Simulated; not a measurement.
# B2O6V2, PBE +U: a self-consistent calculation at fixed positions

Program: an electronic-structure code (development build), plane waves with its own PAW datasets. The cell is strained, with displaced atoms. It was generated, and needn't be a real material.

## Input

Lengths are in Å, energies in eV and positions fractional. Keys for the starting density, mixing and convergence are left out.

```yaml
crystal:
  lattice:
    - [2.203528, 3.985751, -0.007032]
    - [-2.36139, 4.076893, -0.014581]
    - [0.0605, -2.700573, 4.933192]
  atoms:
    - { symbol: B, position: [0.21517, 0.281146, 0.74585] }
    - { symbol: B, position: [0.729502, 0.763577, 0.238411] }
    - { symbol: O, position: [0.978521, 0.20059, 0.718903] }
    - { symbol: O, position: [0.543235, 0.94809, 0.741668] }
    - { symbol: O, position: [0.239862, 0.588912, 0.758648] }
    - { symbol: O, position: [0.041813, 0.753747, 0.242065] }
    - { symbol: O, position: [0.423023, 0.082342, 0.273027] }
    - { symbol: O, position: [0.795966, 0.427943, 0.266452] }
    - { symbol: V, position: [0.981664, 0.021018, 0.00185] }
    - { symbol: V, position: [0.536115, 0.505758, 0.518644] }
kpoints:
  mp_grid: { grid: [5, 5, 4], shift: [0.0, 0.0, 0.0] }
magnetization:
  spin_polarized: true
scf:
  occupations: { method: tetrahedron }
hamiltonian:
  pseudopotentials: { kind: paw }
  xc: pbe
  hubbard:
    projectors: all-electron-ortho-atomic
    sites: [{ species: V, l: d, u_eff: 5.5 }]
basis:
  ecutwfc: 420
```

## Result

- Free energy: -9541.4453 eV per cell, -954.1445 eV per atom (its zero depends on the PAW datasets)
- Valence electrons: 68
- k-points at the start of the run: 51
- Spin: collinear
- Total spin moment of the cell: about 4.0 μB

Electrons near each atom are the smooth valence density's integral over a sphere (radii in Å: B 1.15, O 0.95, V 1.40). The spheres may overlap, only waves up to 11 Å⁻¹ are summed, and the values aren't ionic charges. The spin moments are the program's own, from other spheres that don't overlap.

| Atom | Electrons | Spin moment, μB |
|---|---|---|
| B 1 | 5.10 | 0.01 |
| B 2 | 4.55 | 0.01 |
| O 3 | 6.07 | -0.01 |
| O 4 | 5.88 | -0.03 |
| O 5 | 5.85 | -0.02 |
| O 6 | 5.89 | -0.01 |
| O 7 | 5.88 | -0.02 |
| O 8 | 5.88 | -0.02 |
| V 9 | 12.71 | 1.51 |
| V 10 | 12.52 | 1.55 |

Long-wave Fourier components of the smooth valence density, as the integral over the cell of the density times exp(-iG·r), in electrons:

| h k l | d, Å | Re | Im |
|---|---|---|---|
| 0 0 1 | 4.926 | -1.96 | 1.05 |
| 1 1 -1 | 3.892 | 0.35 | 1.01 |
| 0 1 0 | 3.891 | 1.84 | -1.04 |
| 1 0 0 | 3.775 | 2.69 | 1.38 |
| 0 1 -1 | 3.552 | 13.5 | -0.04 |
| 1 1 0 | 3.530 | 11.7 | -2.91 |
| 1 0 -1 | 3.452 | 11.0 | 0.58 |
| 1 1 -2 | 2.730 | 20.7 | 0.91 |
| 0 1 1 | 2.719 | 16.9 | 0.81 |
| 1 0 1 | 2.684 | 20.0 | -3.18 |
| 0 0 2 | 2.463 | -10.4 | -1.97 |
| 0 1 -2 | 2.391 | -1.00 | -1.36 |
| 1 1 1 | 2.377 | 1.28 | 5.44 |
| 1 0 -2 | 2.356 | -2.10 | 4.33 |

This state isn't known to be the ground state.
